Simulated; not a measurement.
# SeO2Ca2, PBE: a self-consistent calculation at fixed positions

Program: an electronic-structure code (development build), plane waves with its own PAW datasets. The cell is a known structure type with other elements put in, then strained and with its atoms displaced. It was generated, and needn't be a real material.

## Input

Lengths are in Å, energies in eV and positions fractional. Keys for the starting density, mixing and convergence are left out.

```yaml
crystal:
  lattice:
    - [-0.003389, 3.844909, -0.020971]
    - [3.600616, -0.003389, -0.043619]
    - [1.86762, 1.953937, -5.90306]
  atoms:
    - { symbol: Se, position: [0.006158, 0.022239, 0.992003] }
    - { symbol: O, position: [0.218161, 0.738635, 0.519368] }
    - { symbol: O, position: [0.729655, 0.244065, 0.499321] }
    - { symbol: Ca, position: [0.350166, 0.34282, 0.321818] }
    - { symbol: Ca, position: [0.61676, 0.662346, 0.679951] }
kpoints:
  mp_grid: { grid: [5, 5, 3], shift: [0.0, 0.5, 0.5] }
magnetization:
  spin_polarized: false
scf:
  occupations: { method: fermi_dirac }
  lower_state_search: "off"
hamiltonian:
  pseudopotentials: { kind: paw }
  xc: pbe
basis:
  ecutwfc: 420
```

## Result

- Free energy: -10240.8888 eV per cell, -2048.1778 eV per atom (its zero depends on the PAW datasets)
- Energy extrapolated to zero smearing: -10240.7925 eV per cell
- Valence electrons: 48
- k-points at the start of the run: 38
- Spin: not polarised

Electrons near each atom are the smooth valence density's integral over a sphere (radii in Å: Se 1.40, O 0.95, Ca 1.40). The spheres may overlap, only waves up to 11 Å⁻¹ are summed, and the values aren't ionic charges.

| Atom | Electrons |
|---|---|
| Se 1 | 14.81 |
| O 2 | 5.65 |
| O 3 | 5.66 |
| Ca 4 | 8.95 |
| Ca 5 | 9.10 |

Long-wave Fourier components of the smooth valence density, as its integral over the cell times exp(-iG·r), in electrons:

| h k l | d, Å | Re | Im |
|---|---|---|---|
| 0 0 1 | 5.869 | -4.27 | 1.44 |
| 1 0 1 | 3.666 | 7.46 | -0.36 |
| 1 0 0 | 3.642 | 3.74 | -1.31 |
| 0 1 1 | 3.465 | 4.67 | -0.93 |
| 0 1 0 | 3.419 | 4.76 | -1.54 |
| 0 0 2 | 2.935 | 12.3 | 0.10 |
| 1 0 2 | 2.758 | 20.0 | 1.57 |
| 1 0 -1 | 2.727 | 19.3 | 0.02 |
| 0 1 2 | 2.681 | 21.2 | -0.75 |
| 1 -1 0 | 2.630 | 11.5 | 1.29 |
| 1 1 1 | 2.625 | 11.5 | -1.75 |
| 0 1 -1 | 2.618 | 20.4 | -1.90 |
| 1 1 2 | 2.419 | 11.4 | -0.35 |
| 1 -1 -1 | 2.409 | 14.1 | 1.40 |

This state isn't known to be the ground state.
